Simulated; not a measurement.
# HfGe6Fe6, r2SCAN: a self-consistent calculation at fixed positions

Program: an electronic-structure code (development build), plane waves with its own PAW datasets. The cell is a crystal's, with a point defect. It was generated, and needn't be a real material.

## Input

Lengths are in Å, energies in eV and positions fractional. Keys for the starting density, mixing and convergence are left out.

```yaml
crystal:
  lattice:
    - [4.995672, -0.070465, -0.067959]
    - [-2.558861, 4.352819, 0.011034]
    - [-0.108396, -0.042261, 8.084631]
  atoms:
    - { symbol: Hf, position: [0.965232, 0.01835, 0.983135] }
    - { symbol: Ge, position: [0.371965, 0.673606, 0.501802] }
    - { symbol: Ge, position: [0.61906, 0.327902, 0.51509] }
    - { symbol: Ge, position: [0.299277, 0.673474, 0.988164] }
    - { symbol: Ge, position: [0.70615, 0.288973, 0.020495] }
    - { symbol: Fe, position: [0.012479, 0.004708, 0.354105] }
    - { symbol: Ge, position: [0.029529, 0.962485, 0.674336] }
    - { symbol: Ge, position: [0.486636, 0.983263, 0.259396] }
    - { symbol: Fe, position: [0.519748, 0.590872, 0.257864] }
    - { symbol: Fe, position: [0.04563, 0.552781, 0.264664] }
    - { symbol: Fe, position: [0.039815, 0.54011, 0.770459] }
    - { symbol: Fe, position: [0.521966, 0.476925, 0.763474] }
    - { symbol: Fe, position: [0.531517, 0.015544, 0.722741] }
kpoints:
  mp_grid: { grid: [4, 4, 3], shift: [0.5, 0.0, 0.5] }
magnetization:
  spin_polarized: false
scf:
  occupations: { method: fermi_dirac }
  lower_state_search: "off"
hamiltonian:
  pseudopotentials: { kind: paw }
  xc: r2scan
basis:
  ecutwfc: 500
```

## Result

- Free energy: -68456.4741 eV per cell, -5265.8826 eV per atom (its zero depends on the PAW datasets)
- Energy extrapolated to zero smearing: -68456.1812 eV per cell
- Valence electrons: 206
- k-points at the start of the run: 24
- Spin: not polarised

Electrons near each atom are the smooth valence density's integral over a sphere (radii in Å: Hf 1.40, Ge 1.40, Fe 1.40). The spheres may overlap, only waves up to 11 Å⁻¹ are summed, and the values aren't ionic charges.

| Atom | Electrons |
|---|---|
| Hf 1 | 24.12 |
| Ge 2 | 13.52 |
| Ge 3 | 13.38 |
| Ge 4 | 13.73 |
| Ge 5 | 13.57 |
| Fe 6 | 15.73 |
| Ge 7 | 13.37 |
| Ge 8 | 13.97 |
| Fe 9 | 16.44 |
| Fe 10 | 16.32 |
| Fe 11 | 16.50 |
| Fe 12 | 16.19 |
| Fe 13 | 16.39 |

Long-wave Fourier components of the smooth valence density, as its integral over the cell times exp(-iG·r), in electrons:

| h k l | d, Å | Re | Im |
|---|---|---|---|
| 0 0 1 | 8.082 | 6.56 | 4.68 |
| 1 -1 0 | 4.376 | -7.59 | 6.89 |
| 0 1 0 | 4.316 | 0.97 | 12.0 |
| 1 0 0 | 4.270 | -3.04 | -0.89 |
| 0 0 2 | 4.041 | -21.5 | 10.6 |
| 1 -1 -1 | 3.878 | -11.7 | 10.9 |
| 0 1 -1 | 3.825 | -3.16 | -4.98 |
| 1 0 -1 | 3.821 | 20.8 | 6.85 |
| 1 -1 1 | 3.819 | 8.34 | 10.6 |
| 0 1 1 | 3.790 | 14.2 | -4.04 |
| 1 0 1 | 3.731 | 16.5 | 5.11 |
| 1 -1 -2 | 2.996 | 16.3 | -1.96 |
| 1 0 -2 | 2.978 | 4.77 | -7.03 |
| 0 1 -2 | 2.966 | 19.4 | -12.0 |

This state isn't known to be the ground state.
